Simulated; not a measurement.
# O7Be4Te, RPBE: a self-consistent calculation at fixed positions

Program: an electronic-structure code (development build), plane waves with its own PAW datasets. The cell is a crystal's, with a point defect. It was generated, and needn't be a real material. It carries a charge of -1 e.

## Input

Lengths are in Å, energies in eV and positions fractional. Keys for the starting density, mixing and convergence are left out.

```yaml
crystal:
  lattice:
    - [-0.057063, 3.842215, 3.722096]
    - [3.689168, -0.040191, 3.705224]
    - [3.765102, 3.901278, -0.116126]
  atoms:
    - { symbol: O, position: [0.732549, 0.765919, 0.753967] }
    - { symbol: O, position: [0.742095, 0.264264, 0.257589] }
    - { symbol: O, position: [0.743165, 0.250472, 0.750819] }
    - { symbol: Be, position: [0.265981, 0.735041, 0.742919] }
    - { symbol: O, position: [0.282783, 0.744992, 0.236802] }
    - { symbol: O, position: [0.772656, 0.73164, 0.252709] }
    - { symbol: O, position: [0.27546, 0.241329, 0.744317] }
    - { symbol: Be, position: [0.617922, 0.62173, 0.624851] }
    - { symbol: Be, position: [0.125617, 0.637425, 0.612031] }
    - { symbol: O, position: [0.635597, 0.626413, 0.097915] }
    - { symbol: Be, position: [0.608594, 0.105026, 0.635474] }
    - { symbol: Te, position: [0.008551, 0.994704, 0.003807] }
kpoints:
  mp_grid: { grid: [4, 4, 4], shift: [0.5, 0.5, 0.0] }
magnetization:
  spin_polarized: false
scf:
  occupations: { method: fermi_dirac, width: 0.0329 }
  lower_state_search: "off"
hamiltonian:
  pseudopotentials: { kind: paw }
  xc: rpbe
total_charge: -1
basis:
  ecutwfc: 420
```

## Result

- Free energy: -11319.2767 eV per cell, -943.2731 eV per atom (its zero depends on the PAW datasets)
- Energy extrapolated to zero smearing: -11319.2715 eV per cell
- Valence electrons: 67
- k-points at the start of the run: 32
- Spin: not polarised

Electrons near each atom are the smooth valence density's integral over a sphere (radii in Å: O 0.95, Be 1.31, Te 1.40). The spheres may overlap, only waves up to 11 Å⁻¹ are summed, and the values aren't ionic charges.

| Atom | Electrons |
|---|---|
| O 1 | 5.93 |
| O 2 | 5.81 |
| O 3 | 5.86 |
| Be 4 | 3.23 |
| O 5 | 5.81 |
| O 6 | 5.84 |
| O 7 | 5.95 |
| Be 8 | 4.15 |
| Be 9 | 3.54 |
| O 10 | 5.67 |
| Be 11 | 5.43 |
| Te 12 | 15.34 |

Long-wave Fourier components of the smooth valence density, as the integral over the cell of the density times exp(-iG·r), in electrons:

| h k l | d, Å | Re | Im |
|---|---|---|---|
| 0 0 1 | 4.491 | 13.6 | 0.64 |
| 1 0 0 | 4.401 | 5.31 | 13.0 |
| 0 1 0 | 4.370 | 7.19 | 6.14 |
| 1 1 1 | 4.310 | 6.53 | -13.9 |
| 1 0 1 | 3.891 | 11.8 | 1.40 |
| 1 1 0 | 3.769 | 11.6 | -4.28 |
| 0 1 1 | 3.754 | 19.0 | 6.43 |
| 0 1 -1 | 2.743 | -2.52 | 0.12 |
| 1 0 -1 | 2.708 | 4.29 | 1.53 |
| 1 1 2 | 2.707 | 4.58 | -1.81 |
| 1 -1 0 | 2.696 | 11.1 | -1.79 |
| 2 1 1 | 2.673 | 4.13 | 2.19 |
| 1 2 1 | 2.614 | 10.8 | -0.12 |
| 1 0 2 | 2.359 | 9.23 | -4.35 |

This state isn't known to be the ground state.
